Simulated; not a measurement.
# Si4As8, LDA: a self-consistent calculation at fixed positions

Program: an electronic-structure code (development build), plane waves with its own PAW datasets. The cell matches entry 1535843 of the Crystallography Open Database, at 0.985 times its volume per atom.

## Input

Lengths are in Å, energies in eV and positions fractional. Keys for the starting density, mixing and convergence are left out.

```yaml
crystal:
  lattice:
    - [5.993227, 0.0, 0.0]
    - [0.0, 5.993227, 0.0]
    - [0.0, 0.0, 5.993227]
  atoms:
    - { symbol: Si, position: [0.0, 0.0, 0.0] }
    - { symbol: Si, position: [0.5, 0.0, 0.5] }
    - { symbol: Si, position: [0.5, 0.5, 0.0] }
    - { symbol: Si, position: [0.0, 0.5, 0.5] }
    - { symbol: As, position: [0.3842, 0.3842, 0.3842] }
    - { symbol: As, position: [0.1158, 0.6158, 0.8842] }
    - { symbol: As, position: [0.8842, 0.1158, 0.6158] }
    - { symbol: As, position: [0.6158, 0.8842, 0.1158] }
    - { symbol: As, position: [0.6158, 0.6158, 0.6158] }
    - { symbol: As, position: [0.8842, 0.3842, 0.1158] }
    - { symbol: As, position: [0.1158, 0.8842, 0.3842] }
    - { symbol: As, position: [0.3842, 0.1158, 0.8842] }
kpoints:
  mp_grid: { grid: [3, 3, 3], shift: [0.5, 0.5, 0.5] }
magnetization:
  spin_polarized: false
scf:
  occupations: { method: cold, width: 0.2504 }
  lower_state_search: "off"
hamiltonian:
  pseudopotentials: { kind: paw }
  xc: lda
basis:
  ecutwfc: 420
```

## Result

- Free energy: -40624.1435 eV per cell, -3385.3453 eV per atom (its zero depends on the PAW datasets)
- Energy extrapolated to zero smearing: -40624.1487 eV per cell
- Valence electrons: 136
- k-points at the start of the run: 4
- Spin: not polarised

Electrons near each atom are the smooth valence density's integral over a sphere (radii in Å: Si 1.40, As 1.40). The spheres may overlap, only waves up to 11 Å⁻¹ are summed, and the values aren't ionic charges.

| Atom | Electrons |
|---|---|
| Si 1 | 3.50 |
| Si 2 | 3.50 |
| Si 3 | 3.50 |
| Si 4 | 3.50 |
| As 5 | 14.25 |
| As 6 | 14.25 |
| As 7 | 14.25 |
| As 8 | 14.25 |
| As 9 | 14.25 |
| As 10 | 14.25 |
| As 11 | 14.25 |
| As 12 | 14.25 |

Long-wave Fourier components of the smooth valence density, as its integral over the cell times exp(-iG·r), in electrons:

| h k l | d, Å | Re | Im |
|---|---|---|---|
| 1 1 1 | 3.460 | -30.5 | 0.00 |
| 1 1 -1 | 3.460 | -30.5 | 0.00 |
| 1 -1 1 | 3.460 | -30.5 | 0.00 |
| 1 -1 -1 | 3.460 | -30.5 | 0.00 |
| 0 0 2 | 2.997 | 13.5 | 0.00 |
| 0 2 0 | 2.997 | 13.5 | 0.00 |
| 2 0 0 | 2.997 | 13.5 | 0.00 |
| 0 2 1 | 2.680 | 49.2 | 0.00 |
| 0 2 -1 | 2.680 | -49.2 | 0.00 |
| 1 0 2 | 2.680 | 49.2 | 0.00 |
| 1 0 -2 | 2.680 | -49.2 | 0.00 |
| 2 1 0 | 2.680 | 49.2 | 0.00 |
| 2 -1 0 | 2.680 | -49.2 | 0.00 |
| 1 1 2 | 2.447 | -34.2 | 0.00 |

This state isn't known to be the ground state.
